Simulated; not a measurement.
# CrO3K, r2SCAN: a self-consistent calculation at fixed positions

Program: an electronic-structure code (development build), plane waves with its own PAW datasets. The cell is a known structure type with other elements put in, at an estimated volume. It was generated, and needn't be a real material.

## Input

Lengths are in Å, energies in eV and positions fractional. Keys for the starting density, mixing and convergence are left out.

```yaml
crystal:
  lattice:
    - [3.74134355, 0.0, 0.0]
    - [0.0, 3.74134355, 0.0]
    - [0.0, 0.0, 3.74134355]
  atoms:
    - { symbol: Cr, position: [0.0, 0.0, 0.0], spin: 3.0 }
    - { symbol: O, position: [0.5, 0.0, 0.0] }
    - { symbol: O, position: [0.0, 0.5, 0.0] }
    - { symbol: O, position: [0.0, 0.0, 0.5] }
    - { symbol: K, position: [0.5, 0.5, 0.5] }
kpoints:
  mp_grid: { grid: [5, 5, 5], shift: [0.0, 0.0, 0.0] }
magnetization:
  spin_polarized: true
scf:
  occupations: { method: fermi_dirac, width: 0.0291 }
  lower_state_search: "off"
hamiltonian:
  pseudopotentials: { kind: paw }
  xc: r2scan
basis:
  ecutwfc: 500
```

## Result

- Free energy: -6632.1323 eV per cell, -1326.4265 eV per atom (its zero depends on the PAW datasets)
- Valence electrons: 41
- Spin: collinear
- Total spin moment of the cell: about 1.0 μB

Electrons near each atom are the smooth valence density's integral over a sphere (radii in Å: Cr 1.40, O 0.95, K 1.40). The spheres may overlap, only waves up to 11 Å⁻¹ are summed, and the values aren't ionic charges. The spin moments are the program's own, from other spheres that don't overlap.

| Atom | Electrons | Spin moment, μB |
|---|---|---|
| Cr 1 | 14.97 | 1.04 |
| O 2 | 5.72 | -0.07 |
| O 3 | 5.72 | -0.07 |
| O 4 | 5.72 | -0.07 |
| K 5 | 8.03 | -0.01 |

Long-wave Fourier components of the smooth valence density, as its integral over the cell times exp(-iG·r), in electrons:

| h k l | d, Å | Re | Im |
|---|---|---|---|
| 0 0 1 | 3.741 | 9.26 | 0.00 |
| 0 1 0 | 3.741 | 9.26 | 0.00 |
| 1 0 0 | 3.741 | 9.26 | 0.00 |
| 0 1 1 | 2.646 | 8.70 | 0.00 |
| 0 1 -1 | 2.646 | 8.70 | 0.00 |
| 1 0 1 | 2.646 | 8.70 | 0.00 |
| 1 0 -1 | 2.646 | 8.70 | 0.00 |
| 1 1 0 | 2.646 | 8.70 | 0.00 |
| 1 -1 0 | 2.646 | 8.70 | 0.00 |
| 1 1 1 | 2.160 | -6.37 | 0.00 |
| 1 1 -1 | 2.160 | -6.37 | 0.00 |
| 1 -1 1 | 2.160 | -6.37 | 0.00 |
| 1 -1 -1 | 2.160 | -6.37 | 0.00 |
| 0 0 2 | 1.871 | 16.8 | 0.00 |

This state isn't known to be the ground state.
